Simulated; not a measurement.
# Au5W, PBE: a self-consistent calculation at fixed positions

Program: an electronic-structure code (development build), plane waves with its own PAW datasets. The cell is a known structure type with other elements put in, at an estimated volume. It was generated, and needn't be a real material.

## Input

Lengths are in Å, energies in eV and positions fractional. Keys for the starting density, mixing and convergence are left out.

```yaml
crystal:
  lattice:
    - [5.365361, 0.0, 0.0]
    - [-2.68268, 4.646541, 0.0]
    - [0.0, 0.0, 4.402175]
  atoms:
    - { symbol: Au, position: [0.3333, 0.6667, 0.0] }
    - { symbol: Au, position: [0.6666, 0.3333, 0.0] }
    - { symbol: W, position: [0.0, 0.0, 0.0] }
    - { symbol: Au, position: [0.5, 0.0, 0.5] }
    - { symbol: Au, position: [0.5, 0.5, 0.5] }
    - { symbol: Au, position: [0.0, 0.5, 0.5] }
kpoints:
  mp_grid: { grid: [4, 4, 4], shift: [0.0, 0.0, 0.5] }
magnetization:
  spin_polarized: false
scf:
  occupations: { method: fermi_dirac }
  lower_state_search: "off"
hamiltonian:
  pseudopotentials: { kind: paw }
  xc: pbe
basis:
  ecutwfc: 420
```

## Result

- Free energy: -76125.6708 eV per cell, -12687.6118 eV per atom (its zero depends on the PAW datasets)
- Energy extrapolated to zero smearing: -76125.5481 eV per cell
- Valence electrons: 109
- k-points at the start of the run: 14
- Spin: not polarised

Electrons near each atom are the smooth valence density's integral over a sphere (radii in Å: Au 1.40, W 1.40). The spheres may overlap, only waves up to 11 Å⁻¹ are summed, and the values aren't ionic charges.

| Atom | Electrons |
|---|---|
| Au 1 | 18.04 |
| Au 2 | 18.04 |
| W 3 | 11.78 |
| Au 4 | 18.10 |
| Au 5 | 18.10 |
| Au 6 | 18.10 |

Long-wave Fourier components of the smooth valence density, as its integral over the cell times exp(-iG·r), in electrons:

| h k l | d, Å | Re | Im |
|---|---|---|---|
| 0 1 0 | 4.646 | -20.3 | 0.00 |
| 1 0 0 | 4.646 | -20.3 | 0.00 |
| 1 -1 0 | 4.646 | -20.3 | 0.00 |
| 0 0 1 | 4.402 | -5.02 | 0.00 |
| 0 1 1 | 3.196 | 7.70 | 0.00 |
| 0 1 -1 | 3.196 | 7.70 | 0.00 |
| 1 0 1 | 3.196 | 7.69 | 0.00 |
| 1 0 -1 | 3.196 | 7.69 | 0.00 |
| 1 -1 1 | 3.196 | 7.69 | 0.00 |
| 1 -1 -1 | 3.196 | 7.69 | 0.00 |
| 1 1 0 | 2.683 | 16.7 | 0.01 |
| 1 -2 0 | 2.683 | 16.7 | 0.01 |
| 2 -1 0 | 2.683 | 16.7 | 0.01 |
| 0 2 0 | 2.323 | 22.8 | 0.00 |

This state isn't known to be the ground state.
